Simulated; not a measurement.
# TbBi, a composed functional: a self-consistent calculation at fixed positions

Program: an electronic-structure code (development build), plane waves with its own PAW datasets. The cell is a known structure type with other elements put in, then strained and with its atoms displaced. It was generated, and needn't be a real material.

## Input

Lengths are in Å, energies in eV and positions fractional. Keys for the starting density, mixing and convergence are left out.

```yaml
crystal:
  lattice:
    - [0.027133, 3.137317, 3.162057]
    - [3.167214, -0.022947, 3.212137]
    - [3.179728, 3.199911, -0.03546]
  atoms:
    - { symbol: Tb, position: [0.515896, 0.491483, 0.465737] }
    - { symbol: Bi, position: [0.067053, 0.019109, 0.865263] }
kpoints:
  mp_grid: { grid: [5, 5, 5], shift: [0.5, 0.0, 0.5] }
magnetization:
  spin_polarized: false
scf:
  occupations: { method: gaussian, width: 0.0355 }
  lower_state_search: standard
hamiltonian:
  pseudopotentials: { kind: paw }
  xc: { exchange: r2scan, correlation: pbesol }
basis:
  ecutwfc: 500
```

## Result

- Free energy: -22390.5596 eV per cell, -11195.2798 eV per atom (its zero depends on the PAW datasets)
- Energy extrapolated to zero smearing: -22390.5596 eV per cell
- Valence electrons: 34
- k-points at the start of the run: 63
- Spin: not polarised

Electrons near each atom are the smooth valence density's integral over a sphere (radii in Å: Tb 1.40, Bi 1.40). The spheres may overlap, only waves up to 11 Å⁻¹ are summed, and the values aren't ionic charges.

| Atom | Electrons |
|---|---|
| Tb 1 | 16.72 |
| Bi 2 | 13.13 |

Long-wave Fourier components of the smooth valence density, as its integral over the cell times exp(-iG·r), in electrons:

| h k l | d, Å | Re | Im |
|---|---|---|---|
| 0 0 1 | 3.716 | -6.49 | 4.51 |
| 0 1 0 | 3.696 | -3.56 | -1.89 |
| 1 1 1 | 3.662 | -3.78 | 0.70 |
| 1 0 0 | 3.620 | -4.30 | -2.63 |
| 1 1 0 | 3.204 | 19.4 | -4.97 |
| 1 0 1 | 3.179 | 19.6 | 4.88 |
| 0 1 1 | 3.160 | 17.8 | 8.76 |
| 0 1 -1 | 2.288 | 12.0 | -5.93 |
| 1 1 2 | 2.255 | 10.4 | 8.18 |
| 1 2 1 | 2.255 | 13.9 | 2.94 |
| 1 0 -1 | 2.244 | 10.0 | -7.77 |
| 1 -1 0 | 2.227 | 13.6 | -2.88 |
| 2 1 1 | 2.227 | 13.9 | 0.01 |
| 1 2 0 | 1.943 | -4.25 | -2.51 |

This state isn't known to be the ground state.
